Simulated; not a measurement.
# Ge2Ni2Co2Ag2Hg4Ti2, PBE: a self-consistent calculation at fixed positions

Program: an electronic-structure code (development build), plane waves with its own PAW datasets. The cell is a stack of two films. It was generated, and needn't be a real material.

## Input

Lengths are in Å, energies in eV and positions fractional. Keys for the starting density, mixing and convergence are left out.

```yaml
crystal:
  lattice:
    - [3.98129, -0.018873, -0.007097]
    - [0.021518, -4.518535, 0.007815]
    - [-0.021697, -0.020954, 12.245756]
  atoms:
    - { symbol: Ge, position: [0.782879, 0.712716, 0.060119] }
    - { symbol: Ge, position: [0.806951, 0.20739, 0.222211] }
    - { symbol: Ni, position: [0.842032, 0.202019, 0.043256] }
    - { symbol: Ni, position: [0.836809, 0.703328, 0.245636] }
    - { symbol: Co, position: [0.326048, 0.45667, 0.130486] }
    - { symbol: Co, position: [0.354848, 0.925729, 0.14802] }
    - { symbol: Ag, position: [0.728488, 0.560605, 0.541774] }
    - { symbol: Ag, position: [0.730836, 0.525216, 0.867353] }
    - { symbol: Hg, position: [0.187573, 0.08665, 0.54394] }
    - { symbol: Hg, position: [0.167864, 0.045097, 0.866718] }
    - { symbol: Hg, position: [0.131682, 0.556936, 0.386014] }
    - { symbol: Hg, position: [0.143187, 0.585219, 0.688803] }
    - { symbol: Ti, position: [0.730949, 0.01638, 0.380842] }
    - { symbol: Ti, position: [0.659667, 0.056799, 0.708025] }
kpoints:
  mp_grid: { grid: [5, 4, 2], shift: [0.0, 0.0, 0.0] }
magnetization:
  spin_polarized: false
scf:
  occupations: { method: fermi_dirac }
  lower_state_search: "off"
hamiltonian:
  pseudopotentials: { kind: paw }
  xc: pbe
basis:
  ecutwfc: 420
```

## Result

- Free energy: -105949.4713 eV per cell, -7567.8194 eV per atom (its zero depends on the PAW datasets)
- Energy extrapolated to zero smearing: -105949.2447 eV per cell
- Valence electrons: 240
- k-points at the start of the run: 22
- Spin: not polarised

Electrons near each atom are the smooth valence density's integral over a sphere (radii in Å: Ge 1.40, Ni 1.38, Co 1.39, Ag 1.40, Hg 1.40, Ti 1.40). The spheres may overlap, only waves up to 11 Å⁻¹ are summed, and the values aren't ionic charges.

| Atom | Electrons |
|---|---|
| Ge 1 | 13.62 |
| Ge 2 | 13.89 |
| Ni 3 | 18.11 |
| Ni 4 | 18.65 |
| Co 5 | 17.12 |
| Co 6 | 17.18 |
| Ag 7 | 18.40 |
| Ag 8 | 18.20 |
| Hg 9 | 18.85 |
| Hg 10 | 18.68 |
| Hg 11 | 19.01 |
| Hg 12 | 18.84 |
| Ti 13 | 11.34 |
| Ti 14 | 10.74 |

Long-wave Fourier components of the smooth valence density, as its integral over the cell times exp(-iG·r), in electrons:

| h k l | d, Å | Re | Im |
|---|---|---|---|
| 0 0 1 | 12.246 | 9.39 | -19.7 |
| 0 0 2 | 6.123 | -2.78 | -26.1 |
| 0 1 0 | 4.518 | -12.1 | 7.86 |
| 0 1 1 | 4.244 | 15.8 | -8.78 |
| 0 1 -1 | 4.234 | 1.13 | -8.99 |
| 0 0 3 | 4.082 | -27.2 | -2.50 |
| 1 0 0 | 3.981 | 30.4 | 18.8 |
| 1 0 -1 | 3.790 | -21.0 | 13.3 |
| 1 0 1 | 3.782 | 5.91 | 13.9 |
| 0 1 2 | 3.642 | 0.06 | -14.5 |
| 0 1 -2 | 3.630 | 1.43 | -13.8 |
| 1 0 -2 | 3.343 | 9.57 | -12.5 |
| 1 0 2 | 3.332 | -7.08 | 16.6 |
| 0 0 4 | 3.061 | -23.4 | -9.46 |

This state isn't known to be the ground state.
